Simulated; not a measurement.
# C4Mo8, r2SCAN: a self-consistent calculation at fixed positions

Program: an electronic-structure code (development build), plane waves with its own PAW datasets. The cell is a slab in vacuum. It was generated, and needn't be a real material.

## Input

Lengths are in Å, energies in eV and positions fractional. Keys for the starting density, mixing and convergence are left out.

```yaml
crystal:
  lattice:
    - [6.078921, 0.0, 0.0]
    - [0.009747, 5.28812, 0.0]
    - [0.0, 0.0, 20.79568482]
  atoms:
    - { symbol: C, position: [0.382317, 0.255945, 0.47735564] }
    - { symbol: C, position: [0.157357, 0.708574, 0.59126136] }
    - { symbol: C, position: [0.625196, 0.760095, 0.46917149] }
    - { symbol: C, position: [0.888226, 0.251621, 0.58326008] }
    - { symbol: Mo, position: [0.119829, 0.104142, 0.52806604] }
    - { symbol: Mo, position: [0.372125, 0.57597, 0.53361773] }
    - { symbol: Mo, position: [0.365186, 0.906657, 0.41732463] }
    - { symbol: Mo, position: [0.140657, 0.394516, 0.41686681] }
    - { symbol: Mo, position: [0.882502, 0.886663, 0.40873864] }
    - { symbol: Mo, position: [0.647905, 0.441456, 0.41242608] }
    - { symbol: Mo, position: [0.625174, 0.032856, 0.51612727] }
    - { symbol: Mo, position: [0.875015, 0.566285, 0.52683378] }
kpoints:
  mp_grid: { grid: [3, 4, 1], shift: [0.0, 0.5, 0.0] }
magnetization:
  spin_polarized: false
scf:
  occupations: { method: fermi_dirac, width: 0.1104 }
  lower_state_search: "off"
hamiltonian:
  pseudopotentials: { kind: paw }
  xc: r2scan
efield:
  axis: 3
  dipole_correction: true
  amplitude: 0.123
basis:
  ecutwfc: 500
```

## Result

- Free energy: -40731.7709 eV per cell, -3394.3142 eV per atom (its zero depends on the PAW datasets)
- Energy extrapolated to zero smearing: -40731.5667 eV per cell
- Valence electrons: 128
- k-points at the start of the run: 6
- Spin: not polarised

Electrons near each atom are the smooth valence density's integral over a sphere (radii in Å: C 1.06, Mo 1.40). The spheres may overlap, only waves up to 11 Å⁻¹ are summed, and the values aren't ionic charges.

| Atom | Electrons |
|---|---|
| C 1 | 4.20 |
| C 2 | 3.59 |
| C 3 | 4.59 |
| C 4 | 3.69 |
| Mo 5 | 12.82 |
| Mo 6 | 12.98 |
| Mo 7 | 12.66 |
| Mo 8 | 12.53 |
| Mo 9 | 12.48 |
| Mo 10 | 12.57 |
| Mo 11 | 13.30 |
| Mo 12 | 12.74 |

Long-wave Fourier components of the smooth valence density, as its integral over the cell times exp(-iG·r), in electrons:

| h k l | d, Å | Re | Im |
|---|---|---|---|
| 0 0 1 | 20.796 | -116 | -16.6 |
| 0 0 2 | 10.398 | 85.2 | 25.4 |
| 0 0 3 | 6.932 | -46.3 | -22.5 |
| 1 0 0 | 6.079 | 1.44 | -1.00 |
| 1 0 1 | 5.835 | 1.36 | 3.69 |
| 1 0 -1 | 5.835 | -2.33 | -1.74 |
| 0 1 0 | 5.288 | -2.66 | 3.12 |
| 1 0 2 | 5.248 | -4.79 | -5.68 |
| 1 0 -2 | 5.248 | 0.88 | 4.10 |
| 0 0 4 | 5.199 | 11.6 | 9.25 |
| 0 1 1 | 5.125 | 3.32 | -3.43 |
| 0 1 -1 | 5.125 | 1.03 | -1.46 |
| 0 1 2 | 4.714 | -2.71 | 2.52 |
| 0 1 -2 | 4.714 | 0.98 | -1.05 |

This state isn't known to be the ground state.
